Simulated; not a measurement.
# Zr2Mo4, r2SCAN: a self-consistent calculation at fixed positions

Program: an electronic-structure code (development build), plane waves with its own PAW datasets. The cell is strained, with displaced atoms. It was generated, and needn't be a real material.

## Input

Lengths are in Å, energies in eV and positions fractional. Keys for the starting density, mixing and convergence are left out.

```yaml
crystal:
  lattice:
    - [-0.169662, 3.94966, 3.801129]
    - [3.731831, -0.05491, 3.686377]
    - [3.772059, 3.875136, -0.095138]
  atoms:
    - { symbol: Zr, position: [0.992337, 0.98293, 0.016983] }
    - { symbol: Zr, position: [0.229939, 0.267967, 0.242204] }
    - { symbol: Mo, position: [0.626983, 0.618251, 0.634755] }
    - { symbol: Mo, position: [0.139048, 0.604951, 0.625468] }
    - { symbol: Mo, position: [0.628756, 0.64416, 0.115936] }
    - { symbol: Mo, position: [0.632296, 0.127434, 0.637046] }
kpoints:
  mp_grid: { grid: [4, 4, 4], shift: [0.5, 0.0, 0.5] }
magnetization:
  spin_polarized: false
scf:
  occupations: { method: fermi_dirac }
  lower_state_search: "off"
hamiltonian:
  pseudopotentials: { kind: paw }
  xc: r2scan
basis:
  ecutwfc: 500
```

## Result

- Free energy: -28260.7227 eV per cell, -4710.1205 eV per atom (its zero depends on the PAW datasets)
- Energy extrapolated to zero smearing: -28260.6600 eV per cell
- Valence electrons: 80
- k-points at the start of the run: 32
- Spin: not polarised

Electrons near each atom are the smooth valence density's integral over a sphere (radii in Å: Zr 1.40, Mo 1.40). The spheres may overlap, only waves up to 11 Å⁻¹ are summed, and the values aren't ionic charges.

| Atom | Electrons |
|---|---|
| Zr 1 | 9.91 |
| Zr 2 | 9.90 |
| Mo 3 | 12.81 |
| Mo 4 | 12.69 |
| Mo 5 | 12.75 |
| Mo 6 | 12.79 |

Long-wave Fourier components of the smooth valence density, as the integral over the cell of the density times exp(-iG·r), in electrons:

| h k l | d, Å | Re | Im |
|---|---|---|---|
| 1 0 0 | 4.590 | -5.50 | 6.97 |
| 0 0 1 | 4.476 | -4.59 | 7.00 |
| 0 1 0 | 4.406 | -7.74 | 6.77 |
| 1 1 1 | 4.325 | -7.93 | -4.70 |
| 1 0 1 | 3.938 | -1.24 | -1.74 |
| 0 1 1 | 3.831 | 2.50 | 0.51 |
| 1 1 0 | 3.787 | -0.95 | 1.14 |
| 1 -1 0 | 2.792 | 10.7 | 2.97 |
| 1 0 -1 | 2.770 | 10.5 | 2.98 |
| 2 1 1 | 2.735 | 10.1 | 0.14 |
| 0 1 -1 | 2.725 | 10.2 | 2.68 |
| 1 1 2 | 2.702 | 10.0 | -0.15 |
| 1 2 1 | 2.622 | 9.55 | 1.12 |
| 2 0 1 | 2.397 | 12.9 | 10.3 |

This state isn't known to be the ground state.
